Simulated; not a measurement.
# Rb2Cl6Mn, a composed functional: a self-consistent calculation at fixed positions

Program: an electronic-structure code (development build), plane waves with its own PAW datasets. The cell matches entry 1526814 of the Crystallography Open Database, at 0.968 times its volume per atom.

## Input

Lengths are in Å, energies in eV and positions fractional. Keys for the starting density, mixing and convergence are left out.

```yaml
crystal:
  lattice:
    - [0.0, 4.86607007, 4.86607007]
    - [4.86607007, 0.0, 4.86607007]
    - [4.86607007, 4.86607007, 0.0]
  atoms:
    - { symbol: Rb, position: [0.25, 0.25, 0.25] }
    - { symbol: Rb, position: [0.75, 0.75, 0.75] }
    - { symbol: Cl, position: [0.768, 0.232, 0.232] }
    - { symbol: Cl, position: [0.232, 0.768, 0.232] }
    - { symbol: Cl, position: [0.232, 0.768, 0.768] }
    - { symbol: Cl, position: [0.768, 0.232, 0.768] }
    - { symbol: Cl, position: [0.232, 0.232, 0.768] }
    - { symbol: Cl, position: [0.768, 0.768, 0.232] }
    - { symbol: Mn, position: [0.0, 0.0, 0.0] }
kpoints:
  mp_grid: { grid: [3, 3, 3], shift: [0.0, 0.0, 0.0] }
magnetization:
  spin_polarized: false
scf:
  occupations: { method: fermi_dirac }
  lower_state_search: "off"
hamiltonian:
  pseudopotentials: { kind: paw }
  xc: { exchange: r2scan, correlation: pbesol }
basis:
  ecutwfc: 500
```

## Result

- Free energy: -17009.7577 eV per cell, -1889.9731 eV per atom (its zero depends on the PAW datasets)
- Energy extrapolated to zero smearing: -17009.5715 eV per cell
- Valence electrons: 75
- k-points at the start of the run: 4
- Spin: not polarised

Electrons near each atom are the smooth valence density's integral over a sphere (radii in Å: Rb 1.40, Cl 1.28, Mn 1.40). The spheres may overlap, only waves up to 11 Å⁻¹ are summed, and the values aren't ionic charges.

| Atom | Electrons |
|---|---|
| Rb 1 | 7.46 |
| Rb 2 | 7.46 |
| Cl 3 | 6.25 |
| Cl 4 | 6.25 |
| Cl 5 | 6.25 |
| Cl 6 | 6.25 |
| Cl 7 | 6.25 |
| Cl 8 | 6.25 |
| Mn 9 | 14.84 |

Long-wave Fourier components of the smooth valence density, as its integral over the cell times exp(-iG·r), in electrons:

| h k l | d, Å | Re | Im |
|---|---|---|---|
| 0 0 1 | 5.619 | 17.0 | 0.00 |
| 0 1 0 | 5.619 | 17.0 | 0.00 |
| 1 0 0 | 5.619 | 17.0 | 0.00 |
| 1 1 1 | 5.619 | 17.0 | 0.00 |
| 0 1 1 | 4.866 | 10.9 | 0.00 |
| 1 0 1 | 4.866 | 10.9 | 0.00 |
| 1 1 0 | 4.866 | 10.9 | 0.00 |
| 0 1 -1 | 3.441 | 12.8 | 0.00 |
| 1 0 -1 | 3.441 | 12.8 | 0.00 |
| 1 1 2 | 3.441 | 12.8 | 0.00 |
| 1 2 1 | 3.441 | 12.8 | 0.00 |
| 1 -1 0 | 3.441 | 12.8 | 0.00 |
| 2 1 1 | 3.441 | 12.8 | 0.00 |
| 0 1 2 | 2.934 | 9.34 | 0.00 |

This state isn't known to be the ground state.
